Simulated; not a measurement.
# Au4Ge8, PBE: a self-consistent calculation at fixed positions

Program: an electronic-structure code (development build), plane waves with its own PAW datasets. The cell is a known structure type with other elements put in, then strained and with its atoms displaced. It was generated, and needn't be a real material.

## Input

Lengths are in Å, energies in eV and positions fractional. Keys for the starting density, mixing and convergence are left out.

```yaml
crystal:
  lattice:
    - [5.963797, 0.049731, -0.044725]
    - [0.049731, 5.916198, 0.007372]
    - [-0.044725, 0.007372, 5.909612]
  atoms:
    - { symbol: Au, position: [0.020524, 0.017364, 0.999129] }
    - { symbol: Au, position: [0.504152, 0.963832, 0.52738] }
    - { symbol: Au, position: [0.505847, 0.495245, 0.974572] }
    - { symbol: Au, position: [0.985656, 0.495928, 0.499582] }
    - { symbol: Ge, position: [0.395241, 0.397958, 0.372208] }
    - { symbol: Ge, position: [0.123848, 0.598072, 0.885137] }
    - { symbol: Ge, position: [0.844525, 0.082353, 0.651295] }
    - { symbol: Ge, position: [0.637355, 0.875163, 0.141311] }
    - { symbol: Ge, position: [0.625371, 0.623798, 0.631042] }
    - { symbol: Ge, position: [0.885182, 0.366523, 0.124697] }
    - { symbol: Ge, position: [0.129729, 0.860655, 0.385861] }
    - { symbol: Ge, position: [0.387011, 0.131204, 0.873294] }
kpoints:
  mp_grid: { grid: [3, 3, 3], shift: [0.5, 0.0, 0.5] }
magnetization:
  spin_polarized: false
scf:
  occupations: { method: fermi_dirac }
  lower_state_search: "off"
hamiltonian:
  pseudopotentials: { kind: paw }
  xc: pbe
basis:
  ecutwfc: 420
```

## Result

- Free energy: -86952.4068 eV per cell, -7246.0339 eV per atom (its zero depends on the PAW datasets)
- Energy extrapolated to zero smearing: -86952.3185 eV per cell
- Valence electrons: 188
- k-points at the start of the run: 14
- Spin: not polarised

Electrons near each atom are the smooth valence density's integral over a sphere (radii in Å: Au 1.40, Ge 1.40). The spheres may overlap, only waves up to 11 Å⁻¹ are summed, and the values aren't ionic charges.

| Atom | Electrons |
|---|---|
| Au 1 | 18.34 |
| Au 2 | 18.50 |
| Au 3 | 18.40 |
| Au 4 | 18.25 |
| Ge 5 | 12.97 |
| Ge 6 | 13.17 |
| Ge 7 | 13.31 |
| Ge 8 | 12.99 |
| Ge 9 | 13.68 |
| Ge 10 | 13.32 |
| Ge 11 | 13.10 |
| Ge 12 | 13.34 |

Long-wave Fourier components of the smooth valence density, as its integral over the cell times exp(-iG·r), in electrons:

| h k l | d, Å | Re | Im |
|---|---|---|---|
| 1 0 0 | 5.963 | -2.62 | 3.70 |
| 0 1 0 | 5.916 | -1.79 | 3.29 |
| 0 0 1 | 5.909 | 1.04 | 6.33 |
| 1 1 0 | 4.235 | -0.12 | -0.96 |
| 1 0 -1 | 4.229 | 5.02 | 1.92 |
| 0 1 1 | 4.186 | 0.38 | -8.11 |
| 0 1 -1 | 4.175 | -1.48 | -13.2 |
| 1 0 1 | 4.166 | 1.87 | -8.58 |
| 1 -1 0 | 4.165 | 0.65 | 4.66 |
| 1 1 -1 | 3.457 | 22.9 | 1.20 |
| 1 1 1 | 3.428 | 18.1 | -2.11 |
| 1 -1 -1 | 3.424 | 22.6 | -1.66 |
| 1 -1 1 | 3.384 | 21.9 | 0.87 |
| 2 0 0 | 2.981 | 45.4 | -3.39 |

This state isn't known to be the ground state.
